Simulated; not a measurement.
# Pd3RbSe2, PBE: a self-consistent calculation at fixed positions

Program: an electronic-structure code (development build), plane waves with its own PAW datasets. The cell is a known structure type with other elements put in, then strained and with its atoms displaced. It was generated, and needn't be a real material.

## Input

Lengths are in Å, energies in eV and positions fractional. Keys for the starting density, mixing and convergence are left out.

```yaml
crystal:
  lattice:
    - [5.913157, -0.11195, 0.018863]
    - [-3.05353, 5.049252, -0.061549]
    - [0.016123, -0.051436, 5.101821]
  atoms:
    - { symbol: Pd, position: [0.508533, 0.005583, 0.974553] }
    - { symbol: Pd, position: [0.985704, 0.482817, 0.970545] }
    - { symbol: Pd, position: [0.466655, 0.48113, 0.97529] }
    - { symbol: Rb, position: [0.985621, 0.00738, 0.50158] }
    - { symbol: Se, position: [0.634719, 0.299923, 0.318962] }
    - { symbol: Se, position: [0.334317, 0.685587, 0.64545] }
kpoints:
  mp_grid: { grid: [4, 4, 4], shift: [0.0, 0.5, 0.5] }
magnetization:
  spin_polarized: false
scf:
  occupations: { method: fermi_dirac }
  lower_state_search: "off"
hamiltonian:
  pseudopotentials: { kind: paw }
  xc: pbe
basis:
  ecutwfc: 420
```

## Result

- Free energy: -35125.6716 eV per cell, -5854.2786 eV per atom (its zero depends on the PAW datasets)
- Energy extrapolated to zero smearing: -35125.6026 eV per cell
- Valence electrons: 95
- k-points at the start of the run: 32
- Spin: not polarised

Electrons near each atom are the smooth valence density's integral over a sphere (radii in Å: Pd 1.40, Rb 1.40, Se 1.40). The spheres may overlap, only waves up to 11 Å⁻¹ are summed, and the values aren't ionic charges.

| Atom | Electrons |
|---|---|
| Pd 1 | 17.45 |
| Pd 2 | 17.24 |
| Pd 3 | 17.17 |
| Rb 4 | 7.46 |
| Se 5 | 15.18 |
| Se 6 | 15.24 |

Long-wave Fourier components of the smooth valence density, as its integral over the cell times exp(-iG·r), in electrons:

| h k l | d, Å | Re | Im |
|---|---|---|---|
| 1 -1 0 | 5.173 | -24.1 | 2.09 |
| 0 0 1 | 5.101 | 24.5 | 6.09 |
| 1 0 0 | 5.002 | -24.4 | -1.96 |
| 0 1 0 | 4.990 | -18.2 | -4.73 |
| 1 -1 1 | 3.661 | -28.6 | -3.15 |
| 1 -1 -1 | 3.604 | 6.26 | 1.97 |
| 0 1 -1 | 3.604 | 5.14 | -2.43 |
| 1 0 -1 | 3.581 | -27.1 | 0.44 |
| 1 0 1 | 3.562 | 5.67 | 2.04 |
| 0 1 1 | 3.531 | -31.5 | -7.67 |
| 2 -1 0 | 2.955 | 14.2 | -0.95 |
| 1 -2 0 | 2.947 | 13.3 | -0.47 |
| 1 1 0 | 2.853 | 12.4 | 5.44 |
| 2 -2 0 | 2.586 | 26.0 | 1.21 |

This state isn't known to be the ground state.
